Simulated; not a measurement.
# Tl4Ni2Y2, PBE: a self-consistent calculation at fixed positions

Program: an electronic-structure code (development build), plane waves with its own PAW datasets. The cell is a known structure type with other elements put in, then strained and with its atoms displaced. It was generated, and needn't be a real material.

## Input

Lengths are in Å, energies in eV and positions fractional. Keys for the starting density, mixing and convergence are left out.

```yaml
crystal:
  lattice:
    - [4.504595, 0.000423, -0.009627]
    - [2.251783, -5.464997, 0.005033]
    - [0.015427, 0.012972, -7.200958]
  atoms:
    - { symbol: Tl, position: [0.338942, 0.315987, 0.9551] }
    - { symbol: Tl, position: [0.627285, 0.729589, 0.429914] }
    - { symbol: Tl, position: [0.659391, 0.727882, 0.073693] }
    - { symbol: Tl, position: [0.406189, 0.273672, 0.559638] }
    - { symbol: Ni, position: [0.788108, 0.415632, 0.730364] }
    - { symbol: Ni, position: [0.229081, 0.580351, 0.224078] }
    - { symbol: "Y", position: [0.061644, 0.890694, 0.744774] }
    - { symbol: "Y", position: [0.884891, 0.165065, 0.227256] }
kpoints:
  mp_grid: { grid: [4, 4, 3], shift: [0.0, 0.5, 0.0] }
magnetization:
  spin_polarized: false
scf:
  occupations: { method: fermi_dirac }
  lower_state_search: "off"
hamiltonian:
  pseudopotentials: { kind: paw }
  xc: pbe
basis:
  ecutwfc: 420
```

## Result

- Free energy: -65153.5766 eV per cell, -8144.1971 eV per atom (its zero depends on the PAW datasets)
- Energy extrapolated to zero smearing: -65153.5101 eV per cell
- Valence electrons: 110
- k-points at the start of the run: 24
- Spin: not polarised

Electrons near each atom are the smooth valence density's integral over a sphere (radii in Å: Tl 1.40, Ni 1.38, Y 1.40). The spheres may overlap, only waves up to 11 Å⁻¹ are summed, and the values aren't ionic charges.

| Atom | Electrons |
|---|---|
| Tl 1 | 11.52 |
| Tl 2 | 11.49 |
| Tl 3 | 11.55 |
| Tl 4 | 11.47 |
| Ni 5 | 17.52 |
| Ni 6 | 17.69 |
| Y 7 | 8.75 |
| Y 8 | 8.83 |

Long-wave Fourier components of the smooth valence density, as its integral over the cell times exp(-iG·r), in electrons:

| h k l | d, Å | Re | Im |
|---|---|---|---|
| 0 0 1 | 7.201 | 1.92 | -2.44 |
| 0 1 0 | 5.465 | -26.4 | -1.49 |
| 0 1 -1 | 4.361 | -21.0 | -0.20 |
| 0 1 1 | 4.346 | 15.8 | 3.07 |
| 1 0 0 | 4.165 | -6.23 | 3.17 |
| 1 1 0 | 4.165 | 1.89 | 2.23 |
| 1 0 1 | 3.614 | -9.27 | -1.61 |
| 1 1 1 | 3.609 | 13.0 | 5.64 |
| 1 1 -1 | 3.601 | -15.3 | 2.95 |
| 0 0 2 | 3.600 | -17.4 | -12.0 |
| 1 0 -1 | 3.597 | 16.8 | -8.49 |
| 0 1 -2 | 3.012 | 13.7 | -5.40 |
| 0 1 2 | 3.002 | 10.3 | 4.61 |
| 1 -1 0 | 2.833 | 6.11 | 2.56 |

This state isn't known to be the ground state.
